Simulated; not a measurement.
# Na6P2S8, r2SCAN: a self-consistent calculation at fixed positions

Program: an electronic-structure code (development build), plane waves with its own PAW datasets. The cell is disordered. It was generated, and needn't be a real material.

## Input

Lengths are in Å, energies in eV and positions fractional. Keys for the starting density, mixing and convergence are left out.

```yaml
crystal:
  lattice:
    - [7.899979, -0.330542, 0.169572]
    - [0.692136, 6.935868, 0.180134]
    - [-1.542631, -1.068349, 7.084539]
  atoms:
    - { symbol: Na, position: [0.606788, 0.159457, 0.663508] }
    - { symbol: Na, position: [0.573565, 0.649131, 0.73322] }
    - { symbol: Na, position: [0.187917, 0.792745, 0.184343] }
    - { symbol: Na, position: [0.79822, 0.608808, 0.164547] }
    - { symbol: Na, position: [0.170666, 0.215058, 0.543777] }
    - { symbol: Na, position: [0.855935, 0.125015, 0.157717] }
    - { symbol: P, position: [0.89582, 0.523665, 0.584285] }
    - { symbol: P, position: [0.546769, 0.810045, 0.381197] }
    - { symbol: S, position: [0.446779, 0.395917, 0.96545] }
    - { symbol: S, position: [0.520134, 0.929331, 0.062456] }
    - { symbol: S, position: [0.991453, 0.843308, 0.501073] }
    - { symbol: S, position: [0.390306, 0.448999, 0.372987] }
    - { symbol: S, position: [0.277306, 0.17899, 0.112446] }
    - { symbol: S, position: [0.066242, 0.423086, 0.953776] }
    - { symbol: S, position: [0.91714, 0.817724, 0.846876] }
    - { symbol: S, position: [0.22527, 0.796237, 0.785649] }
kpoints:
  mp_grid: { grid: [3, 3, 3], shift: [0.5, 0.0, 0.5] }
magnetization:
  spin_polarized: false
scf:
  occupations: { method: fermi_dirac }
  lower_state_search: "off"
hamiltonian:
  pseudopotentials: { kind: paw }
  xc: r2scan
basis:
  ecutwfc: 500
```

## Result

- Free energy: -17695.3832 eV per cell, -1105.9615 eV per atom (its zero depends on the PAW datasets)
- Energy extrapolated to zero smearing: -17695.2032 eV per cell
- Valence electrons: 112
- k-points at the start of the run: 14
- Spin: not polarised

Electrons near each atom are the smooth valence density's integral over a sphere (radii in Å: Na 1.40, P 1.39, S 1.32). The spheres may overlap, only waves up to 11 Å⁻¹ are summed, and the values aren't ionic charges.

| Atom | Electrons |
|---|---|
| Na 1 | 8.15 |
| Na 2 | 8.27 |
| Na 3 | 8.25 |
| Na 4 | 8.22 |
| Na 5 | 8.16 |
| Na 6 | 8.15 |
| P 7 | 3.97 |
| P 8 | 4.01 |
| S 9 | 5.06 |
| S 10 | 5.07 |
| S 11 | 5.10 |
| S 12 | 5.02 |
| S 13 | 4.98 |
| S 14 | 5.03 |
| S 15 | 5.11 |
| S 16 | 4.98 |

Long-wave Fourier components of the smooth valence density, as its integral over the cell times exp(-iG·r), in electrons:

| h k l | d, Å | Re | Im |
|---|---|---|---|
| 1 0 0 | 7.770 | 0.27 | -2.01 |
| 0 0 1 | 7.141 | 6.51 | -1.83 |
| 0 1 0 | 6.899 | -0.06 | 7.91 |
| 1 0 -1 | 5.795 | 3.37 | 8.12 |
| 0 1 -1 | 5.328 | -1.51 | 7.44 |
| 1 1 0 | 5.246 | -1.88 | 0.91 |
| 1 -1 0 | 5.076 | 8.10 | -4.65 |
| 1 0 1 | 4.847 | -1.48 | -5.79 |
| 1 1 -1 | 4.758 | 4.00 | 2.59 |
| 0 1 1 | 4.662 | 0.11 | 1.36 |
| 1 -1 -1 | 4.173 | -7.08 | -1.74 |
| 1 -1 1 | 4.102 | -6.45 | 1.16 |
| 2 0 0 | 3.885 | 0.32 | -6.12 |
| 1 1 1 | 3.843 | -0.37 | -1.76 |

This state isn't known to be the ground state.
